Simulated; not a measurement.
# O6B2Tl6, a composed functional: a self-consistent calculation at fixed positions

Program: an electronic-structure code (development build), plane waves with its own PAW datasets. The cell matches entry 1511279 of the Crystallography Open Database, at 0.978 times its volume per atom.

## Input

Lengths are in Å, energies in eV and positions fractional. Keys for the starting density, mixing and convergence are left out.

```yaml
crystal:
  lattice:
    - [9.206548, 0.0, 0.0]
    - [-4.603274, 7.973109, 0.0]
    - [0.0, 0.0, 3.74714]
  atoms:
    - { symbol: O, position: [0.5695, 0.1593, 0.25] }
    - { symbol: O, position: [0.4102, 0.5695, 0.75] }
    - { symbol: O, position: [0.8407, 0.4102, 0.25] }
    - { symbol: O, position: [0.4305, 0.8407, 0.75] }
    - { symbol: O, position: [0.5898, 0.4305, 0.25] }
    - { symbol: O, position: [0.1593, 0.5898, 0.75] }
    - { symbol: B, position: [0.6667, 0.3333, 0.25] }
    - { symbol: B, position: [0.3334, 0.6667, 0.75] }
    - { symbol: Tl, position: [0.2963, 0.3551, 0.25] }
    - { symbol: Tl, position: [0.9412, 0.2963, 0.75] }
    - { symbol: Tl, position: [0.6449, 0.9412, 0.25] }
    - { symbol: Tl, position: [0.7037, 0.6449, 0.75] }
    - { symbol: Tl, position: [0.0588, 0.7037, 0.25] }
    - { symbol: Tl, position: [0.3551, 0.0588, 0.75] }
kpoints:
  mp_grid: { grid: [3, 3, 5], shift: [0.0, 0.0, 0.0] }
magnetization:
  spin_polarized: false
scf:
  occupations: { method: gaussian, width: 0.0236 }
  lower_state_search: "off"
hamiltonian:
  pseudopotentials: { kind: paw }
  xc: { exchange: r2scan, correlation: pbe }
basis:
  ecutwfc: 500
```

## Result

- Free energy: -72469.9840 eV per cell, -5176.4274 eV per atom (its zero depends on the PAW datasets)
- Energy extrapolated to zero smearing: -72469.9840 eV per cell
- Valence electrons: 120
- k-points at the start of the run: 15
- Spin: not polarised

Electrons near each atom are the smooth valence density's integral over a sphere (radii in Å: O 0.95, B 1.15, Tl 1.40). The spheres may overlap, only waves up to 11 Å⁻¹ are summed, and the values aren't ionic charges.

| Atom | Electrons |
|---|---|
| O 1 | 5.85 |
| O 2 | 5.85 |
| O 3 | 5.85 |
| O 4 | 5.85 |
| O 5 | 5.85 |
| O 6 | 5.85 |
| B 7 | 5.15 |
| B 8 | 5.15 |
| Tl 9 | 11.19 |
| Tl 10 | 11.19 |
| Tl 11 | 11.19 |
| Tl 12 | 11.19 |
| Tl 13 | 11.19 |
| Tl 14 | 11.19 |

Long-wave Fourier components of the smooth valence density, as its integral over the cell times exp(-iG·r), in electrons:

| h k l | d, Å | Re | Im |
|---|---|---|---|
| 0 1 0 | 7.973 | -15.8 | 0.00 |
| 1 0 0 | 7.973 | -15.8 | 0.00 |
| 1 -1 0 | 7.973 | -15.8 | 0.00 |
| 1 1 0 | 4.603 | -13.2 | 0.00 |
| 1 -2 0 | 4.603 | -13.2 | 0.00 |
| 2 -1 0 | 4.603 | -13.2 | 0.00 |
| 0 2 0 | 3.987 | -1.24 | 0.00 |
| 2 0 0 | 3.987 | -1.23 | 0.00 |
| 2 -2 0 | 3.987 | -1.23 | 0.00 |
| 0 1 1 | 3.391 | -11.8 | 0.00 |
| 0 1 -1 | 3.391 | 11.8 | 0.00 |
| 1 0 1 | 3.391 | 11.8 | 0.00 |
| 1 0 -1 | 3.391 | -11.8 | 0.00 |
| 1 -1 1 | 3.391 | -11.8 | 0.00 |

This state isn't known to be the ground state.
